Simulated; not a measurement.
# In2Na2S4Sn, PBE: a self-consistent calculation at fixed positions

Program: an electronic-structure code (development build), plane waves with its own PAW datasets. The cell is a crystal's, with a point defect. It was generated, and needn't be a real material.

## Input

Lengths are in Å, energies in eV and positions fractional. Keys for the starting density, mixing and convergence are left out.

```yaml
crystal:
  lattice:
    - [6.072136, 3.472858, -0.037483]
    - [-2.053377, 3.523662, 0.013667]
    - [1.979459, 1.15939, 7.147058]
  atoms:
    - { symbol: In, position: [0.026371, 0.968718, 0.993543] }
    - { symbol: In, position: [0.459148, 0.490509, 0.014622] }
    - { symbol: Na, position: [0.956534, 0.551947, 0.521867] }
    - { symbol: Na, position: [0.506219, 0.955432, 0.486748] }
    - { symbol: S, position: [0.254409, 0.477135, 0.750821] }
    - { symbol: S, position: [0.722807, 0.074315, 0.799118] }
    - { symbol: S, position: [0.294642, 0.088157, 0.199822] }
    - { symbol: S, position: [0.768204, 0.514024, 0.156594] }
    - { symbol: Sn, position: [0.406017, 0.070598, 0.872554] }
kpoints:
  mp_grid: { grid: [3, 5, 3], shift: [0.0, 0.0, 0.0] }
magnetization:
  spin_polarized: false
scf:
  occupations: { method: fermi_dirac }
  lower_state_search: "off"
hamiltonian:
  pseudopotentials: { kind: paw }
  xc: pbe
basis:
  ecutwfc: 420
```

## Result

- Free energy: -23795.3916 eV per cell, -2643.9324 eV per atom (its zero depends on the PAW datasets)
- Energy extrapolated to zero smearing: -23795.3502 eV per cell
- Valence electrons: 82
- k-points at the start of the run: 23
- Spin: not polarised

Electrons near each atom are the smooth valence density's integral over a sphere (radii in Å: In 1.40, Na 1.40, S 1.32, Sn 1.40). The spheres may overlap, only waves up to 11 Å⁻¹ are summed, and the values aren't ionic charges.

| Atom | Electrons |
|---|---|
| In 1 | 11.51 |
| In 2 | 12.27 |
| Na 3 | 8.15 |
| Na 4 | 8.24 |
| S 5 | 5.48 |
| S 6 | 5.60 |
| S 7 | 5.61 |
| S 8 | 5.24 |
| Sn 9 | 13.48 |

Long-wave Fourier components of the smooth valence density, as its integral over the cell times exp(-iG·r), in electrons:

| h k l | d, Å | Re | Im |
|---|---|---|---|
| 0 0 1 | 7.159 | 21.4 | 9.69 |
| 1 0 0 | 6.672 | -12.1 | -8.89 |
| 1 0 1 | 5.833 | -2.32 | -12.8 |
| 1 0 -1 | 4.281 | -9.43 | -4.65 |
| 0 1 0 | 4.078 | 8.02 | -2.73 |
| 1 0 2 | 3.643 | 6.03 | -8.22 |
| 0 0 2 | 3.580 | 20.1 | 4.57 |
| 0 1 1 | 3.554 | 8.61 | -1.28 |
| 0 1 -1 | 3.534 | 2.48 | -11.7 |
| 1 -1 0 | 3.495 | -1.48 | -11.5 |
| 1 1 0 | 3.465 | -8.94 | 1.04 |
| 2 0 1 | 3.446 | -1.74 | 6.18 |
| 1 -1 1 | 3.347 | 19.8 | -12.8 |
| 1 1 1 | 3.337 | 13.2 | -2.08 |

This state isn't known to be the ground state.
